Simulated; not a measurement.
# VLaO3, HSE06: a self-consistent calculation at fixed positions

Program: an electronic-structure code (development build), plane waves with its own PAW datasets. The cell is a known structure type with other elements put in, at an estimated volume. It was generated, and needn't be a real material.

## Input

Lengths are in Å, energies in eV and positions fractional. Keys for the starting density, mixing and convergence are left out.

```yaml
crystal:
  lattice:
    - [3.983876, 0.0, 0.0]
    - [0.0, 3.983876, 0.0]
    - [0.0, 0.0, 3.983876]
  atoms:
    - { symbol: V, position: [0.5, 0.5, 0.5] }
    - { symbol: La, position: [0.0, 0.0, 0.0] }
    - { symbol: O, position: [0.5, 0.5, 0.0] }
    - { symbol: O, position: [0.0, 0.5, 0.5] }
    - { symbol: O, position: [0.5, 0.0, 0.5] }
kpoints:
  mp_grid: { grid: [3, 3, 3], shift: [0, 0, 0] }
magnetization:
  spin_polarized: false
scf:
  occupations: { method: gaussian, width: 0.057 }
hamiltonian:
  pseudopotentials: { kind: paw }
  xc: hse06
basis:
  ecutwfc: 420
```

## Result

The hybrid ran on the mesh above. Its free energy and density were then corrected to a 5×5×5 mesh, by adding the change that a PBE run showed between the two meshes.

- Free energy: -10873.3508 eV per cell, -2174.6702 eV per atom (its zero depends on the PAW datasets)
- Valence electrons: 42
- k-points at the start of the run: 4
- Spin: not polarised

Electrons near each atom are the smooth valence density's integral over a sphere (radii in Å: V 1.40, La 1.40, O 0.95). The spheres may overlap, only waves up to 11 Å⁻¹ are summed, and the values aren't ionic charges.

| Atom | Electrons |
|---|---|
| V 1 | 13.00 |
| La 2 | 7.98 |
| O 3 | 5.73 |
| O 4 | 5.73 |
| O 5 | 5.73 |

Long-wave Fourier components of the smooth valence density, as the integral over the cell of the density times exp(-iG·r), in electrons:

| h k l | d, Å | Re | Im |
|---|---|---|---|
| 0 0 1 | 3.984 | -9.13 | 0.00 |
| 0 1 0 | 3.984 | -9.13 | 0.00 |
| 1 0 0 | 3.984 | -9.13 | 0.00 |
| 0 1 1 | 2.817 | 7.04 | 0.00 |
| 0 1 -1 | 2.817 | 7.04 | 0.00 |
| 1 0 1 | 2.817 | 7.04 | 0.00 |
| 1 0 -1 | 2.817 | 7.04 | 0.00 |
| 1 1 0 | 2.817 | 7.04 | 0.00 |
| 1 -1 0 | 2.817 | 7.04 | 0.00 |
| 1 1 1 | 2.300 | 6.52 | 0.00 |
| 1 1 -1 | 2.300 | 6.52 | 0.00 |
| 1 -1 1 | 2.300 | 6.52 | 0.00 |
| 1 -1 -1 | 2.300 | 6.52 | 0.00 |
| 0 0 2 | 1.992 | 16.0 | 0.00 |

This state isn't known to be the ground state.
